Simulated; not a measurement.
# Cl4Nb2S4, r2SCAN: a self-consistent calculation at fixed positions

Program: an electronic-structure code (development build), plane waves with its own PAW datasets. The cell is disordered. It was generated, and needn't be a real material.

## Input

Lengths are in Å, energies in eV and positions fractional. Keys for the starting density, mixing and convergence are left out.

```yaml
crystal:
  lattice:
    - [5.851043, 0.273239, 0.023935]
    - [-0.243004, 6.691101, -0.414832]
    - [-0.132783, -0.429721, 5.590667]
  atoms:
    - { symbol: Cl, position: [0.525833, 0.625515, 0.536831] }
    - { symbol: Cl, position: [0.435618, 0.981918, 0.76371] }
    - { symbol: Cl, position: [0.462896, 0.910791, 0.271324] }
    - { symbol: Cl, position: [0.744032, 0.292458, 0.58071] }
    - { symbol: Nb, position: [0.202393, 0.392732, 0.805376] }
    - { symbol: Nb, position: [0.004638, 0.788309, 0.528362] }
    - { symbol: S, position: [0.114682, 0.162449, 0.308533] }
    - { symbol: S, position: [0.718559, 0.639379, 0.013552] }
    - { symbol: S, position: [0.839176, 0.097295, 0.936708] }
    - { symbol: S, position: [0.514374, 0.285961, 0.191982] }
kpoints:
  mp_grid: { grid: [3, 3, 3], shift: [0.0, 0.5, 0.0] }
magnetization:
  spin_polarized: false
scf:
  occupations: { method: gaussian, width: 0.0455 }
  lower_state_search: "off"
hamiltonian:
  pseudopotentials: { kind: paw }
  xc: r2scan
basis:
  ecutwfc: 500
```

## Result

- Free energy: -17074.9408 eV per cell, -1707.4941 eV per atom (its zero depends on the PAW datasets)
- Energy extrapolated to zero smearing: -17074.9375 eV per cell
- Valence electrons: 78
- k-points at the start of the run: 14
- Spin: not polarised

Electrons near each atom are the smooth valence density's integral over a sphere (radii in Å: Cl 1.28, Nb 1.40, S 1.32). The spheres may overlap, only waves up to 11 Å⁻¹ are summed, and the values aren't ionic charges.

| Atom | Electrons |
|---|---|
| Cl 1 | 6.19 |
| Cl 2 | 6.19 |
| Cl 3 | 6.16 |
| Cl 4 | 6.18 |
| Nb 5 | 10.69 |
| Nb 6 | 10.67 |
| S 7 | 5.03 |
| S 8 | 4.94 |
| S 9 | 5.03 |
| S 10 | 5.00 |

Long-wave Fourier components of the smooth valence density, as the integral over the cell of the density times exp(-iG·r), in electrons:

| h k l | d, Å | Re | Im |
|---|---|---|---|
| 0 1 0 | 6.645 | 1.77 | -2.02 |
| 1 0 0 | 5.856 | -2.96 | -1.18 |
| 0 0 1 | 5.554 | -8.35 | 8.38 |
| 0 1 -1 | 4.582 | -2.37 | -2.73 |
| 1 1 0 | 4.409 | -3.53 | 0.63 |
| 1 -1 0 | 4.378 | 2.55 | 0.45 |
| 1 0 -1 | 4.075 | -7.14 | -4.51 |
| 0 1 1 | 4.000 | 1.05 | -14.8 |
| 1 0 1 | 3.986 | -0.57 | 4.86 |
| 1 1 -1 | 3.649 | -3.06 | 2.35 |
| 1 -1 1 | 3.569 | -4.71 | 6.11 |
| 0 2 0 | 3.322 | -6.12 | 5.98 |
| 1 -1 -1 | 3.321 | 7.25 | 9.46 |
| 1 1 1 | 3.285 | -13.8 | -3.52 |

This state isn't known to be the ground state.
